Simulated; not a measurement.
# SHo, r2SCAN +U with spin-orbit coupling: a self-consistent calculation at fixed positions

Program: an electronic-structure code (development build), plane waves with its own PAW datasets. The cell is a known structure type with other elements put in, then strained and with its atoms displaced. It was generated, and needn't be a real material.

## Input

Lengths are in Å, energies in eV and positions fractional. Keys for the starting density, mixing and convergence are left out.

```yaml
crystal:
  lattice:
    - [0.008346, 2.810028, 2.815372]
    - [2.854349, 0.022156, 2.801562]
    - [2.864242, 2.806111, 0.012263]
  atoms:
    - { symbol: S, position: [0.46462, 0.494627, 0.473964] }
    - { symbol: Ho, position: [0.968377, 0.970527, 0.092501], spin: 4, spin_axis: [0.71431, 0.69982, 0.00306] }
kpoints:
  mp_grid: { grid: [6, 6, 6], shift: [0.0, 0.0, 0.0] }
magnetization:
  noncollinear: true
  spin_orbit: true
scf:
  occupations: { method: fermi_dirac }
hamiltonian:
  pseudopotentials: { kind: paw_fr }
  xc: r2scan
  hubbard:
    projectors: all-electron-ortho-atomic
    sites: [{ species: Ho, l: f, u: 7.08, j: 0.69 }]
basis:
  ecutwfc: 500
```

## Result

- Free energy: -12220.9750 eV per cell, -6110.4875 eV per atom (its zero depends on the PAW datasets)
- Energy extrapolated to zero smearing: -12220.9747 eV per cell
- Valence electrons: 27
- k-points at the start of the run: 216
- Spin: spinor wavefunctions
- Total spin moment of the cell: about (2.1, 2.0, 0.0) μB

Electrons near each atom are the smooth valence density's integral over a sphere (radii in Å: S 1.32, Ho 1.40). The spheres may overlap, only waves up to 11 Å⁻¹ are summed, and the values aren't ionic charges. The spin moments are the program's own, under a smooth weight round each atom that overlaps its neighbours', so an atom can show some of a neighbour's spin and they needn't add up to the total.

| Atom | Electrons | Spin moment (x, y, z), μB |
|---|---|---|
| S 1 | 5.56 | 0.00, 0.00, 0.00 |
| Ho 2 | 19.14 | 2.02, 1.98, 0.01 |

Eigenvalues of the Hubbard occupation matrices (spin and orbital together):

- Ho 2 4f: 0.00 0.00 0.00 0.99 0.99 0.99 0.99 0.99 0.99 0.99 1.00 1.00 1.00 1.00

Long-wave Fourier components of the smooth valence density, as the integral over the cell of the density times exp(-iG·r), in electrons:

| h k l | d, Å | Re | Im |
|---|---|---|---|
| 1 1 1 | 3.270 | 11.4 | -4.14 |
| 1 0 0 | 3.257 | 11.1 | 2.17 |
| 0 0 1 | 3.251 | 9.03 | -8.46 |
| 0 1 0 | 3.236 | 11.1 | 2.56 |
| 0 1 1 | 2.855 | 14.7 | -4.60 |
| 1 1 0 | 2.802 | 14.5 | 5.52 |
| 1 0 1 | 2.797 | 14.3 | -3.94 |
| 1 1 2 | 2.004 | 7.46 | -6.25 |
| 1 0 -1 | 2.001 | 7.57 | 6.74 |
| 1 2 1 | 1.999 | 10.2 | 0.23 |
| 1 -1 0 | 1.992 | 10.2 | 0.28 |
| 2 1 1 | 1.989 | 10.0 | 0.48 |
| 0 1 -1 | 1.970 | 7.45 | 6.37 |
| 1 2 2 | 1.720 | 6.27 | -4.50 |

A later search on this cell and these settings reached a state 1.8 meV per atom lower, so the state above isn't the ground state. An open f shell has many self-consistent states, and a run often ends in a higher one.
